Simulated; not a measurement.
# Se16Sr8Ge4, r2SCAN: a self-consistent calculation at fixed positions

Program: an electronic-structure code (development build), plane waves with its own PAW datasets. The cell is a crystal's, with a point defect. It was generated, and needn't be a real material.

## Input

Lengths are in Å, energies in eV and positions fractional. Keys for the starting density, mixing and convergence are left out.

```yaml
crystal:
  lattice:
    - [-10.311603, -5.287392, 3.698672]
    - [10.308547, -5.271033, 3.713463]
    - [0.006857, 5.272728, 3.696842]
  atoms:
    - { symbol: Se, position: [0.784586, 0.353215, 0.561933] }
    - { symbol: Se, position: [0.277371, 0.821093, 0.577289] }
    - { symbol: Se, position: [0.563216, 0.988555, 0.108305] }
    - { symbol: Se, position: [0.078784, 0.517815, 0.125346] }
    - { symbol: Se, position: [0.126691, 0.042268, 0.56784] }
    - { symbol: Se, position: [0.593256, 0.555549, 0.601223] }
    - { symbol: Se, position: [0.254325, 0.28101, 0.120575] }
    - { symbol: Se, position: [0.777686, 0.817034, 0.116958] }
    - { symbol: Sr, position: [0.064228, 0.351422, 0.776326] }
    - { symbol: Sr, position: [0.549301, 0.799962, 0.70791] }
    - { symbol: Sr, position: [0.48146, 0.240568, 0.354264] }
    - { symbol: Sr, position: [0.999986, 0.761423, 0.351991] }
    - { symbol: Se, position: [0.815002, 0.059722, 0.697139] }
    - { symbol: Se, position: [0.263261, 0.522359, 0.647152] }
    - { symbol: Se, position: [0.464064, 0.211643, 0.875594] }
    - { symbol: Se, position: [0.960598, 0.727492, 0.78521] }
    - { symbol: Ge, position: [0.772894, 0.019175, 0.299146] }
    - { symbol: Se, position: [0.275641, 0.505577, 0.335643] }
    - { symbol: Ge, position: [0.256487, 0.013539, 0.744985] }
    - { symbol: Ge, position: [0.770948, 0.524408, 0.718445] }
    - { symbol: Se, position: [0.919398, 0.175138, 0.23816] }
    - { symbol: Se, position: [0.437216, 0.682008, 0.203137] }
    - { symbol: Ge, position: [0.274504, 0.014841, 0.137074] }
    - { symbol: Se, position: [0.75059, 0.508272, 0.104498] }
    - { symbol: Sr, position: [0.983317, 0.976717, 0.984459] }
    - { symbol: Sr, position: [0.512181, 0.513567, 0.97705] }
    - { symbol: Sr, position: [0.723411, 0.26236, 0.027505] }
    - { symbol: Sr, position: [0.280308, 0.776615, 0.040003] }
kpoints:
  mp_grid: { grid: [2, 2, 3], shift: [0.5, 0.5, 0.5] }
magnetization:
  spin_polarized: false
scf:
  occupations: { method: fermi_dirac, width: 0.1482 }
  lower_state_search: "off"
hamiltonian:
  pseudopotentials: { kind: paw }
  xc: r2scan
basis:
  ecutwfc: 500
```

## Result

- Free energy: -133331.5770 eV per cell, -4761.8420 eV per atom (its zero depends on the PAW datasets)
- Energy extrapolated to zero smearing: -133331.3516 eV per cell
- Valence electrons: 392
- k-points at the start of the run: 6
- Spin: not polarised

Electrons near each atom are the smooth valence density's integral over a sphere (radii in Å: Se 1.40, Sr 1.40, Ge 1.40). The spheres may overlap, only waves up to 11 Å⁻¹ are summed, and the values aren't ionic charges.

| Atom | Electrons |
|---|---|
| Se 1 | 15.14 |
| Se 2 | 15.06 |
| Se 3 | 15.07 |
| Se 4 | 15.06 |
| Se 5 | 15.48 |
| Se 6 | 15.14 |
| Se 7 | 14.90 |
| Se 8 | 15.09 |
| Sr 9 | 8.08 |
| Sr 10 | 7.95 |
| Sr 11 | 8.08 |
| Sr 12 | 8.01 |
| Se 13 | 15.04 |
| Se 14 | 15.50 |
| Se 15 | 15.14 |
| Se 16 | 15.11 |
| Ge 17 | 13.21 |
| Se 18 | 15.33 |
| Ge 19 | 13.55 |
| Ge 20 | 13.09 |
| Se 21 | 15.33 |
| Se 22 | 15.15 |
| Ge 23 | 12.92 |
| Se 24 | 15.16 |
| Sr 25 | 8.07 |
| Sr 26 | 8.06 |
| Sr 27 | 8.05 |
| Sr 28 | 8.07 |

Long-wave Fourier components of the smooth valence density, as the integral over the cell of the density times exp(-iG·r), in electrons:

| h k l | d, Å | Re | Im |
|---|---|---|---|
| 0 1 0 | 10.457 | -2.15 | 4.48 |
| 1 0 0 | 10.454 | -0.61 | -3.55 |
| 1 -1 0 | 10.310 | 4.90 | -1.70 |
| 1 0 -1 | 6.072 | -8.70 | 3.30 |
| 1 1 0 | 6.065 | 24.4 | -7.96 |
| 0 1 -1 | 6.065 | 15.9 | 1.02 |
| 0 0 1 | 6.055 | 23.6 | -7.60 |
| 1 -2 0 | 5.981 | 5.04 | -6.08 |
| 2 -1 0 | 5.979 | 3.62 | 4.07 |
| 1 1 -1 | 5.276 | -76.2 | 3.06 |
| 0 2 0 | 5.228 | 47.9 | -20.1 |
| 2 0 0 | 5.227 | -59.2 | 23.2 |
| 1 -1 -1 | 5.226 | -48.1 | -13.9 |
| 1 -1 1 | 5.217 | 52.5 | -7.73 |

This state isn't known to be the ground state.
